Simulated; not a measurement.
# In2Sn2KBa2, PBE with spin-orbit coupling: a self-consistent calculation at fixed positions

Program: an electronic-structure code (development build), plane waves with its own PAW datasets. The cell is a crystal's, with a point defect. It was generated, and needn't be a real material.

## Input

Lengths are in Å, energies in eV and positions fractional. Keys for the starting density, mixing and convergence are left out.

```yaml
crystal:
  lattice:
    - [-0.052109, 0.075193, 5.418796]
    - [4.716298, 0.008246, -0.045772]
    - [2.402723, 10.70426, -2.583955]
  atoms:
    - { symbol: In, position: [0.483432, 0.072367, 0.877252] }
    - { symbol: In, position: [0.548432, 0.974565, 0.111664] }
    - { symbol: Sn, position: [0.36254, 0.645042, 0.745368] }
    - { symbol: Sn, position: [0.652027, 0.343564, 0.297514] }
    - { symbol: K, position: [0.006738, 0.545595, 0.992107] }
    - { symbol: Ba, position: [0.211073, 0.823262, 0.358034] }
    - { symbol: Ba, position: [0.790598, 0.184498, 0.621851] }
kpoints:
  mp_grid: { grid: [4, 4, 2], shift: [0.5, 0.0, 0.5] }
magnetization:
  noncollinear: true
  spin_orbit: true
scf:
  occupations: { method: fermi_dirac }
hamiltonian:
  pseudopotentials: { kind: paw_fr }
  xc: pbe
basis:
  ecutwfc: 420
```

## Result

- Free energy: -36700.9982 eV per cell, -5242.9997 eV per atom (its zero depends on the PAW datasets)
- Energy extrapolated to zero smearing: -36700.9531 eV per cell
- Valence electrons: 83
- k-points at the start of the run: 16
- Spin: spinor wavefunctions, with every site's spin moment under 0.01 μB

Electrons near each atom are the smooth valence density's integral over a sphere (radii in Å: In 1.40, Sn 1.40, K 1.40, Ba 1.40). The spheres may overlap, only waves up to 11 Å⁻¹ are summed, and the values aren't ionic charges.

| Atom | Electrons |
|---|---|
| In 1 | 11.63 |
| In 2 | 11.51 |
| Sn 3 | 12.29 |
| Sn 4 | 12.25 |
| K 5 | 7.83 |
| Ba 6 | 7.34 |
| Ba 7 | 7.34 |

Long-wave Fourier components of the smooth valence density, as its integral over the cell times exp(-iG·r), in electrons:

| h k l | d, Å | Re | Im |
|---|---|---|---|
| 0 0 1 | 10.735 | 10.3 | 0.86 |
| 0 0 2 | 5.367 | -13.2 | 6.63 |
| 1 0 0 | 5.287 | -24.6 | 2.42 |
| 1 0 -1 | 5.218 | -19.3 | -0.08 |
| 0 1 1 | 4.610 | 0.81 | 1.22 |
| 0 1 0 | 4.602 | 4.77 | -1.50 |
| 1 0 1 | 4.378 | 3.39 | -3.11 |
| 1 0 -2 | 4.262 | 7.01 | 5.35 |
| 0 1 2 | 3.945 | 7.80 | -4.18 |
| 0 1 -1 | 3.931 | 11.6 | 4.23 |
| 1 -1 -1 | 3.591 | 4.95 | -0.70 |
| 0 0 3 | 3.578 | 10.9 | -2.39 |
| 1 1 0 | 3.523 | 5.21 | 5.59 |
| 1 -1 0 | 3.422 | -31.8 | -1.72 |

This state isn't known to be the ground state.
